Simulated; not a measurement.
# NiF6Pd, PBE: a self-consistent calculation at fixed positions

Program: an electronic-structure code (development build), plane waves with its own PAW datasets. The cell is a crystal's, with a point defect. It was generated, and needn't be a real material.

## Input

Lengths are in Å, energies in eV and positions fractional. Keys for the starting density, mixing and convergence are left out.

```yaml
crystal:
  lattice:
    - [4.911077, 0.275183, -0.089451]
    - [-2.217223, 4.092247, -0.084565]
    - [-2.458838, 1.134268, 4.637222]
  atoms:
    - { symbol: Ni, position: [0.501269, 0.50086, 0.507386] }
    - { symbol: F, position: [0.244676, 0.124569, 0.744432] }
    - { symbol: F, position: [0.890331, 0.368911, 0.771461] }
    - { symbol: F, position: [0.62863, 0.757385, 0.748921] }
    - { symbol: F, position: [0.738182, 0.862754, 0.253321] }
    - { symbol: F, position: [0.124803, 0.635792, 0.249005] }
    - { symbol: F, position: [0.37512, 0.24388, 0.254543] }
    - { symbol: Pd, position: [0.012532, 0.009278, 0.99393] }
kpoints:
  mp_grid: { grid: [4, 5, 4], shift: [0.0, 0.5, 0.5] }
magnetization:
  spin_polarized: false
scf:
  occupations: { method: fermi_dirac }
  lower_state_search: "off"
hamiltonian:
  pseudopotentials: { kind: paw }
  xc: pbe
total_charge: -2
basis:
  ecutwfc: 420
```

## Result

- Free energy: -17642.8700 eV per cell, -2205.3588 eV per atom (its zero depends on the PAW datasets)
- Energy extrapolated to zero smearing: -17642.8135 eV per cell
- Valence electrons: 80
- k-points at the start of the run: 40
- Spin: not polarised

Electrons near each atom are the smooth valence density's integral over a sphere (radii in Å: Ni 1.38, F 0.96, Pd 1.40). The spheres may overlap, only waves up to 11 Å⁻¹ are summed, and the values aren't ionic charges.

| Atom | Electrons |
|---|---|
| Ni 1 | 18.56 |
| F 2 | 6.80 |
| F 3 | 6.88 |
| F 4 | 6.85 |
| F 5 | 6.75 |
| F 6 | 6.85 |
| F 7 | 6.85 |
| Pd 8 | 18.73 |

Long-wave Fourier components of the smooth valence density, as its integral over the cell times exp(-iG·r), in electrons:

| h k l | d, Å | Re | Im |
|---|---|---|---|
| 0 0 1 | 4.628 | -0.77 | 1.19 |
| 1 0 0 | 4.162 | -1.08 | -1.31 |
| 0 1 0 | 4.090 | -0.59 | -0.24 |
| 1 -1 -1 | 3.873 | -1.10 | -1.46 |
| 1 0 -1 | 3.846 | 33.6 | -1.41 |
| 0 1 1 | 3.508 | 32.1 | -1.08 |
| 1 -1 0 | 3.492 | 32.1 | 0.14 |
| 0 1 -1 | 2.755 | 18.1 | -1.09 |
| 1 0 1 | 2.661 | 20.1 | 0.36 |
| 1 -1 -2 | 2.629 | 18.9 | 1.02 |
| 1 1 0 | 2.556 | 7.75 | -2.12 |
| 2 -1 -1 | 2.443 | 8.85 | -1.18 |
| 1 0 -2 | 2.419 | -1.57 | -2.90 |
| 1 -2 -1 | 2.323 | 7.98 | 0.20 |

This state isn't known to be the ground state.
